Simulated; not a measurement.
# Ce2H2Ge2Co2, r2SCAN +U: a self-consistent calculation at fixed positions

Program: an electronic-structure code (development build), plane waves with its own PAW datasets. The cell is a known structure type with other elements put in, at an estimated volume. It was generated, and needn't be a real material.

## Input

Lengths are in Å, energies in eV and positions fractional. Keys for the starting density, mixing and convergence are left out.

```yaml
crystal:
  lattice:
    - [4.06697994, 0.0, 0.0]
    - [0.0, 4.06697994, 0.0]
    - [0.0, 0.0, 7.7866559]
  atoms:
    - { symbol: Ce, position: [0.25, 0.25, 0.6709], spin: 1.0 }
    - { symbol: Ce, position: [0.75, 0.75, 0.3291], spin: -1.0 }
    - { symbol: H, position: [0.25, 0.75, 0.5] }
    - { symbol: H, position: [0.75, 0.25, 0.5] }
    - { symbol: Ge, position: [0.25, 0.25, 0.1643] }
    - { symbol: Ge, position: [0.75, 0.75, 0.8357] }
    - { symbol: Co, position: [0.75, 0.25, 0.0], spin: 3.0 }
    - { symbol: Co, position: [0.25, 0.75, 0.0], spin: -3.0 }
kpoints:
  mp_grid: { grid: [5, 5, 3], shift: [0.0, 0.0, 0.5] }
magnetization:
  spin_polarized: true
scf:
  occupations: { method: fermi_dirac }
hamiltonian:
  pseudopotentials: { kind: paw }
  xc: r2scan
  hubbard:
    projectors: all-electron-ortho-atomic
    sites:
      - { species: Ce, l: f, u_eff: 3.74 }
      - { species: Co, l: d, u_eff: 2.7 }
basis:
  ecutwfc: 500
```

## Result

- Free energy: -32081.9839 eV per cell, -4010.2480 eV per atom (its zero depends on the PAW datasets)
- Energy extrapolated to zero smearing: -32081.9380 eV per cell
- Valence electrons: 88
- k-points at the start of the run: 38 (the crystal's symmetry wasn't imposed)
- Spin: collinear
- Total spin moment of the cell: about 0.0 μB

Electrons near each atom are the smooth valence density's integral over a sphere (radii in Å: Ce 1.40, H 0.66, Ge 1.40, Co 1.39). The spheres may overlap, only waves up to 11 Å⁻¹ are summed, and the values aren't ionic charges. The spin moments are the program's own, from other spheres that don't overlap.

| Atom | Electrons | Spin moment, μB |
|---|---|---|
| Ce 1 | 9.30 | 0.95 |
| Ce 2 | 9.30 | -0.95 |
| H 3 | 0.68 | 0.01 |
| H 4 | 0.68 | -0.01 |
| Ge 5 | 13.28 | 0.00 |
| Ge 6 | 13.28 | 0.00 |
| Co 7 | 16.67 | 1.81 |
| Co 8 | 16.67 | -1.81 |

Long-wave Fourier components of the smooth valence density, as its integral over the cell times exp(-iG·r), in electrons:

| h k l | d, Å | Re | Im |
|---|---|---|---|
| 0 0 1 | 7.787 | 34.2 | 0.00 |
| 0 0 2 | 3.893 | 12.1 | 0.00 |
| 0 1 1 | 3.605 | -7.90 | 0.00 |
| 0 1 -1 | 3.605 | 7.90 | 0.00 |
| 1 0 1 | 3.605 | -7.90 | 0.00 |
| 1 0 -1 | 3.605 | 7.90 | 0.00 |
| 1 1 0 | 2.876 | -1.25 | 0.00 |
| 1 -1 0 | 2.876 | 1.28 | 0.00 |
| 0 1 2 | 2.812 | -23.2 | 0.00 |
| 0 1 -2 | 2.812 | 23.2 | 0.00 |
| 1 0 2 | 2.812 | -23.2 | 0.00 |
| 1 0 -2 | 2.812 | 23.2 | 0.00 |
| 1 1 1 | 2.698 | 16.6 | 0.00 |
| 1 1 -1 | 2.698 | 16.6 | 0.00 |

This state isn't known to be the ground state. An open f shell has many self-consistent states, and a run often ends in a higher one.
